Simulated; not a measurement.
# Nd4K8, r2SCAN +U: a self-consistent calculation at fixed positions

Program: an electronic-structure code (development build), plane waves with its own PAW datasets. The cell is a known structure type with other elements put in, at an estimated volume. It was generated, and needn't be a real material.

## Input

Lengths are in Å, energies in eV and positions fractional. Keys for the starting density, mixing and convergence are left out.

```yaml
crystal:
  lattice:
    - [0.0, 10.57674656, 0.0]
    - [6.10649188, 0.0, 0.0]
    - [0.0, 0.0, 8.38064231]
  atoms:
    - { symbol: Nd, position: [0.33335, 0.99995, 0.25], spin: 3.0 }
    - { symbol: Nd, position: [0.83335, 0.49995, 0.25], spin: -3.0 }
    - { symbol: Nd, position: [0.16665, 0.49995, 0.75], spin: 3.0 }
    - { symbol: Nd, position: [0.66665, 0.99995, 0.75], spin: -3.0 }
    - { symbol: K, position: [0.0, 0.0, 0.0] }
    - { symbol: K, position: [0.5, 0.5, 0.0] }
    - { symbol: K, position: [0.0, 0.0, 0.5] }
    - { symbol: K, position: [0.5, 0.5, 0.5] }
    - { symbol: K, position: [0.16665, 0.50005, 0.25] }
    - { symbol: K, position: [0.66665, 5.0e-05, 0.25] }
    - { symbol: K, position: [0.33335, 5.0e-05, 0.75] }
    - { symbol: K, position: [0.83335, 0.50005, 0.75] }
kpoints:
  mp_grid: { grid: [2, 3, 2], shift: [0.5, 0.0, 0.5] }
magnetization:
  spin_polarized: true
scf:
  occupations: { method: fermi_dirac }
hamiltonian:
  pseudopotentials: { kind: paw }
  xc: r2scan
  hubbard:
    projectors: all-electron-ortho-atomic
    sites: [{ species: Nd, l: f, u_eff: 4.75 }]
basis:
  ecutwfc: 500
```

## Result

- Free energy: -41713.0266 eV per cell, -3476.0856 eV per atom (its zero depends on the PAW datasets)
- Energy extrapolated to zero smearing: -41712.8428 eV per cell
- Valence electrons: 128
- k-points at the start of the run: 2
- Spin: collinear
- Total spin moment of the cell: about 1.3 μB

Electrons near each atom are the smooth valence density's integral over a sphere (radii in Å: Nd 1.40, K 1.40). The spheres may overlap, only waves up to 11 Å⁻¹ are summed, and the values aren't ionic charges. The spin moments are the program's own, from other spheres that don't overlap.

| Atom | Electrons | Spin moment, μB |
|---|---|---|
| Nd 1 | 11.68 | 4.33 |
| Nd 2 | 11.67 | -4.23 |
| Nd 3 | 11.68 | 4.33 |
| Nd 4 | 11.67 | -4.23 |
| K 5 | 7.86 | 0.03 |
| K 6 | 7.86 | 0.03 |
| K 7 | 7.86 | 0.03 |
| K 8 | 7.86 | 0.03 |
| K 9 | 7.88 | 0.07 |
| K 10 | 7.88 | -0.03 |
| K 11 | 7.88 | 0.07 |
| K 12 | 7.88 | -0.03 |

Long-wave Fourier components of the smooth valence density, as its integral over the cell times exp(-iG·r), in electrons:

| h k l | d, Å | Re | Im |
|---|---|---|---|
| 1 0 1 | 6.569 | 0.00 | 0.05 |
| 1 0 -1 | 6.569 | 0.00 | -0.05 |
| 1 1 0 | 5.288 | -6.95 | 0.00 |
| 1 -1 0 | 5.288 | -6.95 | 0.00 |
| 2 0 0 | 5.288 | -6.85 | 0.00 |
| 1 1 1 | 4.472 | -10.4 | -0.02 |
| 1 1 -1 | 4.472 | 10.4 | 0.02 |
| 1 -1 1 | 4.472 | -10.4 | 0.02 |
| 1 -1 -1 | 4.472 | 10.4 | -0.02 |
| 2 0 1 | 4.472 | 10.4 | 0.00 |
| 2 0 -1 | 4.472 | -10.4 | 0.00 |
| 0 0 2 | 4.190 | -35.9 | 0.00 |
| 2 1 0 | 3.998 | 0.00 | -0.04 |
| 2 -1 0 | 3.998 | 0.00 | -0.04 |

This state isn't known to be the ground state. An open f shell has many self-consistent states, and a run often ends in a higher one.
